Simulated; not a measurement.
# Sr2Ca2Si2O10, PBE: a self-consistent calculation at fixed positions

Program: an electronic-structure code (development build), plane waves with its own PAW datasets. The cell is a known structure type with other elements put in, at an estimated volume. It was generated, and needn't be a real material.

## Input

Lengths are in Å, energies in eV and positions fractional. Keys for the starting density, mixing and convergence are left out.

```yaml
crystal:
  lattice:
    - [-7.474983, 0.0, 0.0]
    - [-1.399376, -4.628511, 3.186048]
    - [-1.399376, 4.628511, 3.186048]
  atoms:
    - { symbol: Sr, position: [0.5, 0.5, 0.5] }
    - { symbol: Sr, position: [0.0, 0.5, 0.5] }
    - { symbol: Ca, position: [0.75, 0.83132, 0.16868] }
    - { symbol: Ca, position: [0.25, 0.16868, 0.83132] }
    - { symbol: Si, position: [0.25, 0.81738, 0.18262] }
    - { symbol: Si, position: [0.75, 0.18262, 0.81738] }
    - { symbol: O, position: [0.25, 0.4302, 0.5698] }
    - { symbol: O, position: [0.75, 0.5698, 0.4302] }
    - { symbol: O, position: [0.0886, 0.1192, 0.2514] }
    - { symbol: O, position: [0.4114, 0.7486, 0.8808] }
    - { symbol: O, position: [0.9114, 0.8808, 0.7486] }
    - { symbol: O, position: [0.5886, 0.2514, 0.1192] }
    - { symbol: O, position: [0.6173, 0.1862, 0.6078] }
    - { symbol: O, position: [0.8827, 0.3922, 0.8138] }
    - { symbol: O, position: [0.3827, 0.8138, 0.3922] }
    - { symbol: O, position: [0.1173, 0.6078, 0.1862] }
kpoints:
  mp_grid: { grid: [3, 4, 4], shift: [0.5, 0.5, 0.5] }
magnetization:
  spin_polarized: false
scf:
  occupations: { method: fermi_dirac }
  lower_state_search: "off"
hamiltonian:
  pseudopotentials: { kind: paw }
  xc: pbe
basis:
  ecutwfc: 420
```

## Result

- Free energy: -17672.0321 eV per cell, -1104.5020 eV per atom (its zero depends on the PAW datasets)
- Energy extrapolated to zero smearing: -17671.8348 eV per cell
- Valence electrons: 108
- k-points at the start of the run: 16
- Spin: not polarised

Electrons near each atom are the smooth valence density's integral over a sphere (radii in Å: Sr 1.40, Ca 1.40, Si 1.40, O 0.95). The spheres may overlap, only waves up to 11 Å⁻¹ are summed, and the values aren't ionic charges.

| Atom | Electrons |
|---|---|
| Sr 1 | 9.13 |
| Sr 2 | 9.13 |
| Ca 3 | 8.34 |
| Ca 4 | 8.34 |
| Si 5 | 5.53 |
| Si 6 | 5.53 |
| O 7 | 5.62 |
| O 8 | 5.62 |
| O 9 | 5.71 |
| O 10 | 5.71 |
| O 11 | 5.71 |
| O 12 | 5.71 |
| O 13 | 5.72 |
| O 14 | 5.72 |
| O 15 | 5.72 |
| O 16 | 5.72 |

Long-wave Fourier components of the smooth valence density, as its integral over the cell times exp(-iG·r), in electrons:

| h k l | d, Å | Re | Im |
|---|---|---|---|
| 0 0 1 | 5.249 | -11.6 | 0.00 |
| 0 1 0 | 5.249 | -11.6 | 0.00 |
| 1 0 1 | 5.050 | 3.10 | 0.00 |
| 1 1 0 | 5.050 | -3.10 | 0.00 |
| 0 1 -1 | 4.628 | 5.92 | 0.00 |
| 1 1 -1 | 3.834 | 0.34 | 0.00 |
| 1 -1 1 | 3.834 | -0.34 | 0.00 |
| 1 0 -1 | 3.625 | 1.70 | 0.00 |
| 1 -1 0 | 3.625 | -1.70 | 0.00 |
| 2 0 1 | 3.434 | -24.1 | 0.00 |
| 2 1 0 | 3.434 | -24.1 | 0.00 |
| 2 0 0 | 3.422 | -3.25 | 0.00 |
| 0 1 1 | 3.186 | 25.4 | 0.00 |
| 2 1 1 | 3.013 | -12.1 | 0.00 |

This state isn't known to be the ground state.
